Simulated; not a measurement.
# CaVO2, LDA with spin-orbit coupling: a self-consistent calculation at fixed positions

Program: an electronic-structure code (development build), plane waves with its own PAW datasets. The cell is a known structure type with other elements put in, at an estimated volume. It was generated, and needn't be a real material.

## Input

Lengths are in Å, energies in eV and positions fractional. Keys for the starting density, mixing and convergence are left out.

```yaml
crystal:
  lattice:
    - [3.93047, 0.0, 0.0]
    - [0.0, 3.93047, 0.0]
    - [0.0, 0.0, 3.388539]
  atoms:
    - { symbol: Ca, position: [0.5, 0.5, 0.5] }
    - { symbol: V, position: [0.0, 0.0, 0.0], spin: 2, spin_axis: [0.0, 0.0, 1.0] }
    - { symbol: O, position: [0.5, 0.0, 0.0] }
    - { symbol: O, position: [0.0, 0.5, 0.0] }
kpoints:
  mp_grid: { grid: [5, 5, 5], shift: [0.0, 0.0, 0.5] }
magnetization:
  noncollinear: true
  spin_orbit: true
scf:
  occupations: { method: fermi_dirac }
hamiltonian:
  pseudopotentials: { kind: paw_fr }
  xc: lda
basis:
  ecutwfc: 420
```

## Result

- Free energy: -5748.3730 eV per cell, -1437.0933 eV per atom (its zero depends on the PAW datasets)
- Energy extrapolated to zero smearing: -5748.3278 eV per cell
- Valence electrons: 35
- k-points at the start of the run: 18
- Spin: spinor wavefunctions
- Total spin moment of the cell: about (0.0, 0.0, 0.6) μB

Electrons near each atom are the smooth valence density's integral over a sphere (radii in Å: Ca 1.40, V 1.40, O 0.95). The spheres may overlap, only waves up to 11 Å⁻¹ are summed, and the values aren't ionic charges. The spin moments are the program's own, under a smooth weight round each atom that overlaps its neighbours', so an atom can show some of a neighbour's spin and they needn't add up to the total.

| Atom | Electrons | Spin moment (x, y, z), μB |
|---|---|---|
| Ca 1 | 8.51 | 0.00, 0.00, 0.00 |
| V 2 | 12.75 | 0.00, 0.00, 0.47 |
| O 3 | 5.66 | 0.00, 0.00, 0.05 |
| O 4 | 5.66 | 0.00, 0.00, 0.05 |

Long-wave Fourier components of the smooth valence density, as its integral over the cell times exp(-iG·r), in electrons:

| h k l | d, Å | Re | Im |
|---|---|---|---|
| 0 1 0 | 3.930 | 2.98 | 0.00 |
| 1 0 0 | 3.930 | 2.98 | 0.00 |
| 0 0 1 | 3.389 | 12.2 | 0.00 |
| 1 1 0 | 2.779 | 4.67 | 0.00 |
| 1 -1 0 | 2.779 | 4.67 | 0.00 |
| 0 1 1 | 2.566 | 12.1 | 0.00 |
| 0 1 -1 | 2.566 | 12.1 | 0.00 |
| 1 0 1 | 2.566 | 12.1 | 0.00 |
| 1 0 -1 | 2.566 | 12.1 | 0.00 |
| 1 1 1 | 2.149 | -4.40 | 0.00 |
| 1 1 -1 | 2.149 | -4.40 | 0.00 |
| 1 -1 1 | 2.149 | -4.40 | 0.00 |
| 1 -1 -1 | 2.149 | -4.40 | 0.00 |
| 0 2 0 | 1.965 | 14.9 | 0.00 |

This state isn't known to be the ground state.
